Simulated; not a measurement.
# VO2Li, a composed functional: a self-consistent calculation at fixed positions

Program: an electronic-structure code (development build), plane waves with its own PAW datasets. The cell matches entry 1529719 of the Crystallography Open Database, at 1.042 times its volume per atom.

## Input

Lengths are in Å, energies in eV and positions fractional. Keys for the starting density, mixing and convergence are left out.

```yaml
crystal:
  lattice:
    - [1.43832051, 0.8304168, 4.99275099]
    - [-1.43832051, 0.8304168, 4.99275099]
    - [0.0, -1.6608336, 4.99275099]
  atoms:
    - { symbol: V, position: [0.5, 0.5, 0.5] }
    - { symbol: O, position: [0.2418, 0.2418, 0.2418] }
    - { symbol: O, position: [0.7582, 0.7582, 0.7582] }
    - { symbol: Li, position: [0.0, 0.0, 0.0] }
kpoints:
  mp_grid: { grid: [7, 7, 7], shift: [0.0, 0.0, 0.0] }
magnetization:
  spin_polarized: false
scf:
  occupations: { method: gaussian, width: 0.1187 }
  lower_state_search: "off"
hamiltonian:
  pseudopotentials: { kind: paw }
  xc: { exchange: r2scan, correlation: pbesol }
basis:
  ecutwfc: 500
```

## Result

- Free energy: -4270.6525 eV per cell, -1067.6631 eV per atom (its zero depends on the PAW datasets)
- Energy extrapolated to zero smearing: -4270.6422 eV per cell
- Valence electrons: 28
- k-points at the start of the run: 44
- Spin: not polarised

Electrons near each atom are the smooth valence density's integral over a sphere (radii in Å: V 1.40, O 0.95, Li 1.40). The spheres may overlap, only waves up to 11 Å⁻¹ are summed, and the values aren't ionic charges.

| Atom | Electrons |
|---|---|
| V 1 | 13.02 |
| O 2 | 5.81 |
| O 3 | 5.81 |
| Li 4 | 3.18 |

Long-wave Fourier components of the smooth valence density, as its integral over the cell times exp(-iG·r), in electrons:

| h k l | d, Å | Re | Im |
|---|---|---|---|
| 1 1 1 | 4.993 | -10.0 | 0.00 |
| 2 2 2 | 2.496 | 1.31 | 0.00 |
| 0 0 1 | 2.458 | -4.99 | 0.00 |
| 1 0 0 | 2.458 | -4.99 | 0.00 |
| 0 1 0 | 2.458 | -4.99 | 0.00 |
| 1 0 1 | 2.364 | 1.03 | 0.00 |
| 0 1 1 | 2.364 | 1.03 | 0.00 |
| 1 1 0 | 2.364 | 1.03 | 0.00 |
| 1 1 2 | 2.074 | 13.8 | 0.00 |
| 2 1 1 | 2.074 | 13.8 | 0.00 |
| 1 2 1 | 2.074 | 13.8 | 0.00 |
| 2 1 2 | 1.915 | -2.53 | 0.00 |
| 1 2 2 | 1.915 | -2.53 | 0.00 |
| 2 2 1 | 1.915 | -2.53 | 0.00 |

This state isn't known to be the ground state.
